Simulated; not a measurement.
# Ru2O2Hg, a composed functional: a self-consistent calculation at fixed positions

Program: an electronic-structure code (development build), plane waves with its own PAW datasets. The cell is a known structure type with other elements put in, then strained and with its atoms displaced. It was generated, and needn't be a real material.

## Input

Lengths are in Å, energies in eV and positions fractional. Keys for the starting density, mixing and convergence are left out.

```yaml
crystal:
  lattice:
    - [0.080771, 3.146871, -0.064894]
    - [3.270796, 0.080771, -0.027797]
    - [1.729945, 1.740263, -6.257275]
  atoms:
    - { symbol: Ru, position: [0.326539, 0.319374, 0.34989] }
    - { symbol: Ru, position: [0.682025, 0.676561, 0.642767] }
    - { symbol: O, position: [0.140266, 0.14097, 0.706606] }
    - { symbol: O, position: [0.86171, 0.853093, 0.295769] }
    - { symbol: Hg, position: [0.998454, 0.995907, 0.003337] }
kpoints:
  mp_grid: { grid: [6, 6, 3], shift: [0.0, 0.5, 0.5] }
magnetization:
  spin_polarized: false
scf:
  occupations: { method: fermi_dirac }
  lower_state_search: "off"
hamiltonian:
  pseudopotentials: { kind: paw }
  xc: { exchange: rpbe, correlation: lda }
basis:
  ecutwfc: 420
```

## Result

- Free energy: -26935.3246 eV per cell, -5387.0649 eV per atom (its zero depends on the PAW datasets)
- Energy extrapolated to zero smearing: -26935.1961 eV per cell
- Valence electrons: 64
- k-points at the start of the run: 54
- Spin: not polarised

Electrons near each atom are the smooth valence density's integral over a sphere (radii in Å: Ru 1.40, O 0.95, Hg 1.40). The spheres may overlap, only waves up to 11 Å⁻¹ are summed, and the values aren't ionic charges.

| Atom | Electrons |
|---|---|
| Ru 1 | 15.06 |
| Ru 2 | 15.04 |
| O 3 | 5.80 |
| O 4 | 5.84 |
| Hg 5 | 19.45 |

Long-wave Fourier components of the smooth valence density, as its integral over the cell times exp(-iG·r), in electrons:

| h k l | d, Å | Re | Im |
|---|---|---|---|
| 0 0 1 | 6.206 | -2.47 | -0.74 |
| 0 1 1 | 3.172 | 9.03 | -0.20 |
| 0 1 0 | 3.148 | 9.71 | 0.31 |
| 0 0 2 | 3.103 | 0.02 | -0.69 |
| 1 0 1 | 3.076 | 8.75 | -0.16 |
| 1 0 0 | 3.017 | 9.59 | 0.30 |
| 0 1 2 | 2.584 | 19.9 | 0.78 |
| 1 0 2 | 2.552 | 19.5 | 0.14 |
| 0 1 -1 | 2.545 | 19.6 | 0.13 |
| 1 0 -1 | 2.455 | 18.7 | -0.47 |
| 1 1 1 | 2.323 | 31.4 | 0.31 |
| 1 -1 0 | 2.210 | 29.6 | -0.86 |
| 1 1 2 | 2.206 | -1.41 | -0.32 |
| 1 1 0 | 2.147 | -0.79 | 0.42 |

This state isn't known to be the ground state.
